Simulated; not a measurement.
# La2Os4, PBE: a self-consistent calculation at fixed positions

Program: an electronic-structure code (development build), plane waves with its own PAW datasets. The cell is disordered. It was generated, and needn't be a real material.

## Input

Lengths are in Å, energies in eV and positions fractional. Keys for the starting density, mixing and convergence are left out.

```yaml
crystal:
  lattice:
    - [5.608522, 0.031168, 0.179225]
    - [-0.302706, 5.08939, 0.200884]
    - [0.155564, 0.476308, 4.302917]
  atoms:
    - { symbol: La, position: [0.865322, 0.705977, 0.191731] }
    - { symbol: La, position: [0.339141, 0.417638, 0.294924] }
    - { symbol: Os, position: [0.12998, 0.935341, 0.631969] }
    - { symbol: Os, position: [0.431936, 0.95217, 0.12712] }
    - { symbol: Os, position: [0.951421, 0.350913, 0.756918] }
    - { symbol: Os, position: [0.543882, 0.70624, 0.714649] }
kpoints:
  mp_grid: { grid: [3, 4, 4], shift: [0.0, 0.0, 0.0] }
magnetization:
  spin_polarized: false
scf:
  occupations: { method: fermi_dirac }
  lower_state_search: "off"
hamiltonian:
  pseudopotentials: { kind: paw }
  xc: pbe
basis:
  ecutwfc: 420
```

## Result

- Free energy: -58031.6515 eV per cell, -9671.9419 eV per atom (its zero depends on the PAW datasets)
- Energy extrapolated to zero smearing: -58031.5242 eV per cell
- Valence electrons: 86
- k-points at the start of the run: 26
- Spin: not polarised

Electrons near each atom are the smooth valence density's integral over a sphere (radii in Å: La 1.40, Os 1.40). The spheres may overlap, only waves up to 11 Å⁻¹ are summed, and the values aren't ionic charges.

| Atom | Electrons |
|---|---|
| La 1 | 8.73 |
| La 2 | 8.75 |
| Os 3 | 14.97 |
| Os 4 | 15.11 |
| Os 5 | 14.79 |
| Os 6 | 15.09 |

Long-wave Fourier components of the smooth valence density, as its integral over the cell times exp(-iG·r), in electrons:

| h k l | d, Å | Re | Im |
|---|---|---|---|
| 1 0 0 | 5.587 | -2.06 | -8.47 |
| 0 1 0 | 5.037 | 4.51 | 14.4 |
| 0 0 1 | 4.272 | -1.35 | 11.6 |
| 1 -1 0 | 3.865 | -2.25 | 2.20 |
| 1 1 0 | 3.629 | -6.32 | -24.6 |
| 0 1 1 | 3.531 | 1.62 | -4.20 |
| 1 0 1 | 3.527 | -11.0 | 15.9 |
| 1 0 -1 | 3.275 | -2.81 | -7.18 |
| 0 1 -1 | 3.040 | 1.46 | 2.74 |
| 1 1 1 | 3.011 | 9.52 | 10.7 |
| 1 -1 -1 | 2.960 | -1.14 | 1.02 |
| 2 0 0 | 2.794 | 17.1 | 5.04 |
| 1 -1 1 | 2.781 | -17.0 | 2.51 |
| 1 1 -1 | 2.572 | -26.8 | -9.58 |

This state isn't known to be the ground state.
